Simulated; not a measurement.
# FeKS2O8, a composed functional: a self-consistent calculation at fixed positions

Program: an electronic-structure code (development build), plane waves with its own PAW datasets. The cell is strained, with displaced atoms. It was generated, and needn't be a real material.

## Input

Lengths are in Å, energies in eV and positions fractional. Keys for the starting density, mixing and convergence are left out.

```yaml
crystal:
  lattice:
    - [4.260515, 2.600201, -0.042393]
    - [4.310192, -2.67879, 0.109307]
    - [0.642968, 0.224559, -8.058369]
  atoms:
    - { symbol: Fe, position: [0.022108, 0.963685, 0.007827] }
    - { symbol: K, position: [0.982891, 0.006835, 0.501905] }
    - { symbol: S, position: [0.382093, 0.345527, 0.773179] }
    - { symbol: S, position: [0.646634, 0.636784, 0.209422] }
    - { symbol: O, position: [0.276801, 0.188908, 0.930983] }
    - { symbol: O, position: [0.760649, 0.74639, 0.050771] }
    - { symbol: O, position: [0.279412, 0.305556, 0.62675] }
    - { symbol: O, position: [0.696828, 0.647002, 0.370701] }
    - { symbol: O, position: [0.71275, 0.251143, 0.845202] }
    - { symbol: O, position: [0.785735, 0.319431, 0.200979] }
    - { symbol: O, position: [0.285102, 0.784051, 0.195802] }
    - { symbol: O, position: [0.255144, 0.70405, 0.822205] }
kpoints:
  mp_grid: { grid: [4, 4, 3], shift: [0.5, 0.5, 0.0] }
magnetization:
  spin_polarized: false
scf:
  occupations: { method: fermi_dirac }
  lower_state_search: "off"
hamiltonian:
  pseudopotentials: { kind: paw }
  xc: { exchange: slater, correlation: pbe }
basis:
  ecutwfc: 420
```

## Result

- Free energy: -11945.1664 eV per cell, -995.4305 eV per atom (its zero depends on the PAW datasets)
- Energy extrapolated to zero smearing: -11945.0387 eV per cell
- Valence electrons: 85
- k-points at the start of the run: 24
- Spin: not polarised

Electrons near each atom are the smooth valence density's integral over a sphere (radii in Å: Fe 1.40, K 1.40, S 1.32, O 0.95). The spheres may overlap, only waves up to 11 Å⁻¹ are summed, and the values aren't ionic charges.

| Atom | Electrons |
|---|---|
| Fe 1 | 15.65 |
| K 2 | 7.79 |
| S 3 | 8.45 |
| S 4 | 10.11 |
| O 5 | 5.61 |
| O 6 | 5.74 |
| O 7 | 5.94 |
| O 8 | 6.05 |
| O 9 | 5.60 |
| O 10 | 5.92 |
| O 11 | 5.69 |
| O 12 | 5.62 |

Long-wave Fourier components of the smooth valence density, as its integral over the cell times exp(-iG·r), in electrons:

| h k l | d, Å | Re | Im |
|---|---|---|---|
| 0 0 1 | 8.053 | 21.3 | -1.01 |
| 0 1 0 | 4.534 | 9.27 | 2.29 |
| 1 0 0 | 4.442 | 10.2 | -0.97 |
| 1 1 0 | 4.274 | 19.5 | -3.92 |
| 1 0 1 | 4.039 | 22.2 | -3.37 |
| 0 0 2 | 4.027 | 6.67 | 1.47 |
| 0 1 -1 | 3.969 | -5.80 | 2.66 |
| 0 1 1 | 3.933 | 24.4 | 5.20 |
| 1 1 1 | 3.894 | -7.90 | -1.26 |
| 1 0 -1 | 3.755 | -9.20 | 0.74 |
| 1 1 -1 | 3.666 | 26.2 | 1.88 |
| 1 0 2 | 3.120 | 17.3 | -3.10 |
| 1 1 2 | 3.043 | 1.27 | 5.93 |
| 0 1 -2 | 3.027 | 20.5 | 3.61 |

This state isn't known to be the ground state.
